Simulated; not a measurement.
# CrRhF4, PBE0: a self-consistent calculation at fixed positions

Program: an electronic-structure code (development build), plane waves with its own PAW datasets. The cell is a crystal's, with a point defect. It was generated, and needn't be a real material.

## Input

Lengths are in Å, energies in eV and positions fractional. Keys for the starting density, mixing and convergence are left out.

```yaml
crystal:
  lattice:
    - [5.470431, 0.027823, -0.054017]
    - [0.025033, 4.75317, -0.003645]
    - [-0.028391, -0.002129, 2.885165]
  atoms:
    - { symbol: Cr, position: [0.017147, 0.032107, 0.024439], spin: 3.0 }
    - { symbol: Rh, position: [0.481681, 0.536787, 0.509109], spin: 1.0 }
    - { symbol: F, position: [0.332024, 0.27313, 0.98193], spin: 0.0 }
    - { symbol: F, position: [0.653176, 0.739386, 0.008675], spin: 0.0 }
    - { symbol: F, position: [0.839793, 0.22095, 0.478932], spin: 0.0 }
    - { symbol: F, position: [0.118715, 0.795417, 0.514929], spin: 0.0 }
kpoints:
  mp_grid: { grid: [2, 2, 4], shift: [0, 0, 0] }
magnetization:
  spin_polarized: true
scf:
  occupations: { method: cold, width: 0.0148 }
hamiltonian:
  pseudopotentials: { kind: paw }
  xc: pbe0
total_charge: -2
basis:
  ecutwfc: 420
```

## Result

The hybrid ran on the mesh above. Its free energy and density were then corrected to a 4×4×6 mesh, by adding the change that a PBE run showed between the two meshes.

- Free energy: -12992.8493 eV per cell, -2165.4749 eV per atom (its zero depends on the PAW datasets)
- Valence electrons: 61
- k-points at the start of the run: 12
- Spin: collinear
- Total spin moment of the cell: about 2.8 μB

Electrons near each atom are the smooth valence density's integral over a sphere (radii in Å: Cr 1.40, Rh 1.40, F 0.96). The spheres may overlap, only waves up to 11 Å⁻¹ are summed, and the values aren't ionic charges. The spin moments are the program's own, from other spheres that don't overlap.

| Atom | Electrons | Spin moment, μB |
|---|---|---|
| Cr 1 | 14.29 | 3.16 |
| Rh 2 | 16.89 | -1.06 |
| F 3 | 6.87 | -0.01 |
| F 4 | 6.90 | -0.06 |
| F 5 | 6.87 | 0.02 |
| F 6 | 6.90 | 0.04 |

Long-wave Fourier components of the smooth valence density, as its integral over the cell times exp(-iG·r), in electrons:

| h k l | d, Å | Re | Im |
|---|---|---|---|
| 1 0 0 | 5.469 | -1.31 | -2.21 |
| 0 1 0 | 4.753 | -0.68 | 0.81 |
| 1 1 0 | 3.606 | 23.5 | -3.84 |
| 1 -1 0 | 3.569 | 25.6 | 4.79 |
| 0 0 1 | 2.885 | -1.36 | -0.72 |
| 2 0 0 | 2.735 | 12.2 | -0.49 |
| 1 0 -1 | 2.573 | 4.71 | 1.12 |
| 1 0 1 | 2.531 | 7.59 | -2.81 |
| 0 1 -1 | 2.468 | 14.3 | -1.75 |
| 0 1 1 | 2.465 | 13.1 | -5.37 |
| 2 1 0 | 2.381 | 16.0 | -0.97 |
| 0 2 0 | 2.377 | -2.41 | -5.44 |
| 2 -1 0 | 2.360 | -16.3 | -7.83 |
| 1 1 -1 | 2.268 | -14.9 | -1.01 |

This state isn't known to be the ground state. A hybrid can settle in a wrong state on a partly filled d or f shell, so these values are doubtful.
